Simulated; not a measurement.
# ScB2, PBE: a self-consistent calculation at fixed positions

Program: an electronic-structure code (development build), plane waves with its own PAW datasets. The cell is strained, with displaced atoms. It was generated, and needn't be a real material.

## Input

Lengths are in Å, energies in eV and positions fractional. Keys for the starting density, mixing and convergence are left out.

```yaml
crystal:
  lattice:
    - [1.590078, 2.725571, 0.00309]
    - [-1.595749, 2.728845, -0.0366]
    - [0.044352, -0.02162, 3.501924]
  atoms:
    - { symbol: Sc, position: [0.003002, 0.002947, 0.972419] }
    - { symbol: B, position: [0.343287, 0.333689, 0.495648] }
    - { symbol: B, position: [0.684416, 0.670446, 0.492174] }
kpoints:
  mp_grid: { grid: [7, 6, 5], shift: [0.5, 0.5, 0.5] }
magnetization:
  spin_polarized: false
scf:
  occupations: { method: methfessel_paxton, width: 0.0628 }
  lower_state_search: "off"
hamiltonian:
  pseudopotentials: { kind: paw }
  xc: pbe
basis:
  ecutwfc: 420
```

## Result

- Free energy: -2450.0917 eV per cell, -816.6972 eV per atom (its zero depends on the PAW datasets)
- Energy extrapolated to zero smearing: -2450.0917 eV per cell
- Valence electrons: 17
- k-points at the start of the run: 105
- Spin: not polarised

Electrons near each atom are the smooth valence density's integral over a sphere (radii in Å: Sc 1.40, B 1.15). The spheres may overlap, only waves up to 11 Å⁻¹ are summed, and the values aren't ionic charges.

| Atom | Electrons |
|---|---|
| Sc 1 | 9.92 |
| B 2 | 3.15 |
| B 3 | 3.15 |

Long-wave Fourier components of the smooth valence density, as its integral over the cell times exp(-iG·r), in electrons:

| h k l | d, Å | Re | Im |
|---|---|---|---|
| 0 0 1 | 3.501 | 3.61 | 1.13 |
| 0 1 0 | 2.753 | 4.64 | -0.09 |
| 1 0 0 | 2.748 | 4.68 | 0.00 |
| 1 1 0 | 2.727 | 4.52 | -0.08 |
| 0 1 -1 | 2.194 | 5.22 | -0.91 |
| 1 0 1 | 2.178 | 5.20 | 0.66 |
| 1 1 -1 | 2.164 | 5.18 | -1.04 |
| 1 0 -1 | 2.146 | 5.01 | -0.93 |
| 1 1 1 | 2.139 | 5.10 | 0.55 |
| 0 1 1 | 2.135 | 5.04 | 0.69 |
| 0 0 2 | 1.750 | 3.59 | 1.13 |
| 1 -1 0 | 1.593 | 2.88 | -0.01 |
| 1 2 0 | 1.580 | 2.82 | -0.17 |
| 2 1 0 | 1.578 | 2.79 | -0.18 |

This state isn't known to be the ground state.
